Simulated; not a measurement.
# Ge2Cl2Se2, r2SCAN: a self-consistent calculation at fixed positions

Program: an electronic-structure code (development build), plane waves with its own PAW datasets. The cell is a known structure type with other elements put in, then strained and with its atoms displaced. It was generated, and needn't be a real material.

## Input

Lengths are in Å, energies in eV and positions fractional. Keys for the starting density, mixing and convergence are left out.

```yaml
crystal:
  lattice:
    - [3.793855, -0.002462, 0.012314]
    - [-0.002462, 3.815645, -0.003738]
    - [0.027497, -0.008348, 8.51687]
  atoms:
    - { symbol: Ge, position: [0.004116, 0.05343, 0.993405] }
    - { symbol: Ge, position: [0.514999, 0.515451, 0.002218] }
    - { symbol: Cl, position: [0.9678, 0.532864, 0.269493] }
    - { symbol: Cl, position: [0.456491, 0.964901, 0.736651] }
    - { symbol: Se, position: [0.989796, 0.528066, 0.642608] }
    - { symbol: Se, position: [0.503441, 0.010689, 0.397649] }
kpoints:
  mp_grid: { grid: [5, 5, 2], shift: [0.0, 0.0, 0.5] }
magnetization:
  spin_polarized: false
scf:
  occupations: { method: fermi_dirac }
  lower_state_search: "off"
hamiltonian:
  pseudopotentials: { kind: paw }
  xc: r2scan
basis:
  ecutwfc: 500
```

## Result

- Free energy: -21724.8492 eV per cell, -3620.8082 eV per atom (its zero depends on the PAW datasets)
- Energy extrapolated to zero smearing: -21724.7632 eV per cell
- Valence electrons: 74
- k-points at the start of the run: 25
- Spin: not polarised

Electrons near each atom are the smooth valence density's integral over a sphere (radii in Å: Ge 1.40, Cl 1.28, Se 1.40). The spheres may overlap, only waves up to 11 Å⁻¹ are summed, and the values aren't ionic charges.

| Atom | Electrons |
|---|---|
| Ge 1 | 12.72 |
| Ge 2 | 12.71 |
| Cl 3 | 6.13 |
| Cl 4 | 6.18 |
| Se 5 | 14.67 |
| Se 6 | 14.59 |

Long-wave Fourier components of the smooth valence density, as its integral over the cell times exp(-iG·r), in electrons:

| h k l | d, Å | Re | Im |
|---|---|---|---|
| 0 0 1 | 8.517 | 3.43 | 3.09 |
| 0 0 2 | 4.258 | 13.8 | 0.81 |
| 0 1 0 | 3.816 | -0.43 | 0.72 |
| 1 0 0 | 3.794 | 0.14 | 1.48 |
| 0 1 -1 | 3.485 | -0.56 | 4.31 |
| 0 1 1 | 3.480 | -4.50 | -10.8 |
| 1 0 1 | 3.474 | 3.42 | 8.85 |
| 1 0 -1 | 3.457 | 0.46 | -8.81 |
| 0 1 -2 | 2.845 | 1.94 | -23.8 |
| 1 0 2 | 2.842 | -5.05 | -17.1 |
| 0 1 2 | 2.839 | 7.36 | 15.7 |
| 0 0 3 | 2.839 | 33.5 | -4.50 |
| 1 0 -2 | 2.824 | -5.37 | 18.6 |
| 1 -1 0 | 2.692 | -7.93 | -1.42 |

This state isn't known to be the ground state.
